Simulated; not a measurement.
# SnCoS4Cu2, PBE: a self-consistent calculation at fixed positions

Program: an electronic-structure code (development build), plane waves with its own PAW datasets. The cell is strained, with displaced atoms. It was generated, and needn't be a real material.

## Input

Lengths are in Å, energies in eV and positions fractional. Keys for the starting density, mixing and convergence are left out.

```yaml
crystal:
  lattice:
    - [-0.002467, 5.547375, 0.001876]
    - [5.5478, -0.002467, -0.000943]
    - [2.773609, 2.770578, -5.546995]
  atoms:
    - { symbol: Sn, position: [0.456605, 0.519978, 0.00541] }
    - { symbol: Co, position: [0.958007, 0.926568, 0.100336] }
    - { symbol: S, position: [0.362761, 0.358573, 0.746051] }
    - { symbol: S, position: [0.621125, 0.054163, 0.250299] }
    - { symbol: S, position: [0.917977, 0.86578, 0.747344] }
    - { symbol: S, position: [0.079278, 0.653805, 0.265983] }
    - { symbol: Cu, position: [0.761026, 0.257448, 0.487104] }
    - { symbol: Cu, position: [0.220592, 0.77572, 0.489744] }
kpoints:
  mp_grid: { grid: [4, 4, 3], shift: [0.0, 0.0, 0.5] }
magnetization:
  spin_polarized: false
scf:
  occupations: { method: fermi_dirac }
  lower_state_search: "off"
hamiltonian:
  pseudopotentials: { kind: paw }
  xc: pbe
basis:
  ecutwfc: 420
```

## Result

- Free energy: -28008.6368 eV per cell, -3501.0796 eV per atom (its zero depends on the PAW datasets)
- Energy extrapolated to zero smearing: -28008.5187 eV per cell
- Valence electrons: 93
- k-points at the start of the run: 26
- Spin: not polarised

Electrons near each atom are the smooth valence density's integral over a sphere (radii in Å: Sn 1.40, Co 1.39, S 1.32, Cu 1.40). The spheres may overlap, only waves up to 11 Å⁻¹ are summed, and the values aren't ionic charges.

| Atom | Electrons |
|---|---|
| Sn 1 | 12.15 |
| Co 2 | 17.41 |
| S 3 | 5.22 |
| S 4 | 5.51 |
| S 5 | 5.34 |
| S 6 | 6.11 |
| Cu 7 | 18.31 |
| Cu 8 | 18.84 |

Long-wave Fourier components of the smooth valence density, as its integral over the cell times exp(-iG·r), in electrons:

| h k l | d, Å | Re | Im |
|---|---|---|---|
| 0 0 1 | 5.548 | -11.4 | -11.9 |
| 1 0 0 | 4.963 | 9.86 | 1.02 |
| 0 1 1 | 4.963 | 4.28 | -2.61 |
| 0 1 0 | 4.961 | 6.30 | 9.86 |
| 1 0 1 | 4.960 | 1.12 | -7.91 |
| 1 -1 0 | 3.925 | -7.78 | -5.54 |
| 1 1 1 | 3.921 | -8.66 | 3.27 |
| 1 -1 -1 | 3.205 | 48.0 | 0.94 |
| 1 -1 1 | 3.203 | 46.3 | 11.2 |
| 1 1 0 | 3.202 | 46.3 | 19.6 |
| 1 1 2 | 3.202 | 50.4 | -14.2 |
| 1 0 -1 | 3.078 | -5.41 | 7.47 |
| 0 1 2 | 3.078 | 1.39 | -8.98 |
| 0 1 -1 | 3.077 | -5.12 | 13.1 |

This state isn't known to be the ground state.
